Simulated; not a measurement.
# Pb2Te2O6, PBEsol: a self-consistent calculation at fixed positions

Program: an electronic-structure code (development build), plane waves with its own PAW datasets. The cell is a known structure type with other elements put in, then strained and with its atoms displaced. It was generated, and needn't be a real material.

## Input

Lengths are in Å, energies in eV and positions fractional. Keys for the starting density, mixing and convergence are left out.

```yaml
crystal:
  lattice:
    - [3.772984, 0.01953, -0.028409]
    - [-1.869579, 3.226837, 0.037373]
    - [-0.10396, 0.097899, 13.591596]
  atoms:
    - { symbol: Pb, position: [0.963066, 0.96538, 0.9921] }
    - { symbol: Pb, position: [0.033482, 0.966862, 0.495186] }
    - { symbol: Te, position: [0.624075, 0.323749, 0.262768] }
    - { symbol: Te, position: [0.297406, 0.596365, 0.772016] }
    - { symbol: O, position: [0.526902, 0.29767, 0.08305] }
    - { symbol: O, position: [0.287472, 0.653579, 0.588677] }
    - { symbol: O, position: [0.701609, 0.362642, 0.417843] }
    - { symbol: O, position: [0.381493, 0.776363, 0.939663] }
    - { symbol: O, position: [0.00085, 0.010356, 0.235212] }
    - { symbol: O, position: [0.022948, 0.949894, 0.762279] }
kpoints:
  mp_grid: { grid: [6, 6, 2], shift: [0.0, 0.0, 0.0] }
magnetization:
  spin_polarized: false
scf:
  occupations: { method: methfessel_paxton, width: 0.0127 }
  lower_state_search: "off"
hamiltonian:
  pseudopotentials: { kind: paw }
  xc: pbesol
basis:
  ecutwfc: 420
```

## Result

- Free energy: -40667.6185 eV per cell, -4066.7619 eV per atom (its zero depends on the PAW datasets)
- Energy extrapolated to zero smearing: -40667.6185 eV per cell
- Valence electrons: 96
- k-points at the start of the run: 40
- Spin: not polarised

Electrons near each atom are the smooth valence density's integral over a sphere (radii in Å: Pb 1.40, Te 1.40, O 0.95). The spheres may overlap, only waves up to 11 Å⁻¹ are summed, and the values aren't ionic charges.

| Atom | Electrons |
|---|---|
| Pb 1 | 12.10 |
| Pb 2 | 11.97 |
| Te 3 | 13.96 |
| Te 4 | 13.97 |
| O 5 | 5.49 |
| O 6 | 5.48 |
| O 7 | 5.58 |
| O 8 | 5.62 |
| O 9 | 5.59 |
| O 10 | 5.63 |

Long-wave Fourier components of the smooth valence density, as its integral over the cell times exp(-iG·r), in electrons:

| h k l | d, Å | Re | Im |
|---|---|---|---|
| 0 0 1 | 13.589 | 2.34 | -0.37 |
| 0 0 2 | 6.795 | -1.84 | 6.37 |
| 0 0 3 | 4.530 | -2.06 | 0.66 |
| 0 0 4 | 3.397 | 36.2 | -4.60 |
| 1 0 0 | 3.274 | 4.53 | -5.46 |
| 1 -1 0 | 3.244 | 9.52 | -6.99 |
| 0 1 0 | 3.236 | 5.99 | 1.70 |
| 1 0 -1 | 3.188 | -26.8 | -5.98 |
| 1 0 1 | 3.179 | 18.4 | 4.59 |
| 1 -1 -1 | 3.170 | 26.3 | 6.56 |
| 0 1 1 | 3.159 | -19.1 | -0.77 |
| 1 -1 1 | 3.141 | -20.0 | 1.98 |
| 0 1 -1 | 3.138 | 27.6 | 4.37 |
| 1 0 -2 | 2.957 | 12.4 | 0.63 |

This state isn't known to be the ground state.
